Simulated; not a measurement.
# RbF3Co, PBE with spin-orbit coupling: a self-consistent calculation at fixed positions

Program: an electronic-structure code (development build), plane waves with its own PAW datasets. The cell is a known structure type with other elements put in, then strained and with its atoms displaced. It was generated, and needn't be a real material.

## Input

Lengths are in Å, energies in eV and positions fractional. Keys for the starting density, mixing and convergence are left out.

```yaml
crystal:
  lattice:
    - [4.093438, -0.036133, -0.133218]
    - [-0.036133, 4.396981, -0.020854]
    - [-0.133218, -0.020854, 4.185033]
  atoms:
    - { symbol: Rb, position: [0.971099, 0.922505, 0.952406] }
    - { symbol: F, position: [0.975214, 0.502787, 0.463723] }
    - { symbol: F, position: [0.502054, 0.959625, 0.529207] }
    - { symbol: F, position: [0.503263, 0.465138, 0.994335] }
    - { symbol: Co, position: [0.473287, 0.465501, 0.498432], spin: 3, spin_axis: [0.99943, -0.00882, -0.03253] }
kpoints:
  mp_grid: { grid: [5, 4, 4], shift: [0.0, 0.0, 0.0] }
magnetization:
  noncollinear: true
  spin_orbit: true
scf:
  occupations: { method: fermi_dirac }
hamiltonian:
  pseudopotentials: { kind: paw_fr }
  xc: pbe
basis:
  ecutwfc: 420
```

## Result

- Free energy: -10821.5109 eV per cell, -2164.3022 eV per atom (its zero depends on the PAW datasets)
- Energy extrapolated to zero smearing: -10821.4873 eV per cell
- Valence electrons: 47
- k-points at the start of the run: 80
- Spin: spinor wavefunctions
- Total spin moment of the cell: about (-2.1, 0.7, 2.0) μB

Electrons near each atom are the smooth valence density's integral over a sphere (radii in Å: Rb 1.40, F 0.96, Co 1.39). The spheres may overlap, only waves up to 11 Å⁻¹ are summed, and the values aren't ionic charges. The spin moments are the program's own, under a smooth weight round each atom that overlaps its neighbours', so an atom can show some of a neighbour's spin and they needn't add up to the total.

| Atom | Electrons | Spin moment (x, y, z), μB |
|---|---|---|
| Rb 1 | 7.51 | 0.00, 0.00, 0.00 |
| F 2 | 6.71 | -0.16, 0.05, 0.15 |
| F 3 | 6.69 | -0.11, 0.03, 0.10 |
| F 4 | 6.70 | -0.15, 0.05, 0.13 |
| Co 5 | 16.13 | -1.88, 0.58, 1.72 |

Long-wave Fourier components of the smooth valence density, as its integral over the cell times exp(-iG·r), in electrons:

| h k l | d, Å | Re | Im |
|---|---|---|---|
| 0 1 0 | 4.396 | -15.0 | 0.09 |
| 0 0 1 | 4.178 | -14.5 | 1.53 |
| 1 0 0 | 4.087 | -14.4 | -0.13 |
| 0 1 -1 | 3.045 | 11.3 | -1.36 |
| 1 0 -1 | 3.021 | 10.9 | 3.12 |
| 1 -1 0 | 3.020 | 11.0 | -2.69 |
| 0 1 1 | 3.013 | 9.62 | 5.13 |
| 1 1 0 | 2.967 | 9.26 | 6.20 |
| 1 0 1 | 2.832 | 10.2 | 0.78 |
| 1 -1 -1 | 2.496 | 5.82 | -3.14 |
| 1 1 -1 | 2.483 | 6.59 | -0.63 |
| 1 -1 1 | 2.402 | 5.24 | -0.77 |
| 1 1 1 | 2.360 | 5.17 | 1.16 |
| 0 2 0 | 2.198 | 22.9 | 10.2 |

A later search on this cell and these settings reached a state 1.3 meV per atom lower, so the state above isn't the ground state.
